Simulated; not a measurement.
# LuFe2O4, PBE: a self-consistent calculation at fixed positions

Program: an electronic-structure code (development build), plane waves with its own PAW datasets. The cell is a slab in vacuum. It was generated, and needn't be a real material.

## Input

Lengths are in Å, energies in eV and positions fractional. Keys for the starting density, mixing and convergence are left out.

```yaml
crystal:
  lattice:
    - [8.430128, 0.0, 0.0]
    - [-0.033393, 3.396449, 0.0]
    - [0.0, 0.0, 19.48842423]
  atoms:
    - { symbol: Lu, position: [0.96873, 0.825763, 0.4755557] }
    - { symbol: Fe, position: [0.576766, 0.818047, 0.53854508] }
    - { symbol: Fe, position: [0.284092, 0.32974, 0.55965621] }
    - { symbol: O, position: [0.34822, 0.833385, 0.51313668] }
    - { symbol: O, position: [0.610669, 0.83564, 0.43615635] }
    - { symbol: O, position: [0.802354, 0.832267, 0.56384365] }
    - { symbol: O, position: [0.063251, 0.321309, 0.53471612] }
kpoints:
  mp_grid: { grid: [2, 5, 1], shift: [0.0, 0.0, 0.0] }
magnetization:
  spin_polarized: false
scf:
  occupations: { method: fermi_dirac }
  lower_state_search: "off"
hamiltonian:
  pseudopotentials: { kind: paw }
  xc: pbe
efield:
  axis: 3
  dipole_correction: true
  amplitude: -0.05
basis:
  ecutwfc: 420
```

## Result

- Free energy: -25955.8535 eV per cell, -3707.9791 eV per atom (its zero depends on the PAW datasets)
- Energy extrapolated to zero smearing: -25955.5904 eV per cell
- Valence electrons: 81
- k-points at the start of the run: 6
- Spin: not polarised

Electrons near each atom are the smooth valence density's integral over a sphere (radii in Å: Lu 1.40, Fe 1.40, O 0.95). The spheres may overlap, only waves up to 11 Å⁻¹ are summed, and the values aren't ionic charges.

| Atom | Electrons |
|---|---|
| Lu 1 | 22.87 |
| Fe 2 | 15.45 |
| Fe 3 | 15.58 |
| O 4 | 5.53 |
| O 5 | 5.30 |
| O 6 | 5.47 |
| O 7 | 5.63 |

Long-wave Fourier components of the smooth valence density, as its integral over the cell times exp(-iG·r), in electrons:

| h k l | d, Å | Re | Im |
|---|---|---|---|
| 0 0 1 | 19.488 | -77.2 | 7.65 |
| 0 0 2 | 9.744 | 66.7 | -13.9 |
| 1 0 0 | 8.430 | 5.52 | -0.76 |
| 1 0 1 | 7.737 | -1.40 | -3.46 |
| 1 0 -1 | 7.737 | -10.4 | 4.89 |
| 0 0 3 | 6.496 | -51.5 | 17.8 |
| 1 0 2 | 6.375 | -1.27 | 7.62 |
| 1 0 -2 | 6.375 | 15.2 | -8.75 |
| 1 0 3 | 5.146 | 2.22 | -11.6 |
| 1 0 -3 | 5.146 | -18.9 | 12.2 |
| 0 0 4 | 4.872 | 34.2 | -18.9 |
| 1 0 4 | 4.218 | -1.61 | 15.1 |
| 1 0 -4 | 4.218 | 21.0 | -15.1 |
| 2 0 0 | 4.215 | 12.7 | 1.69 |

This state isn't known to be the ground state.
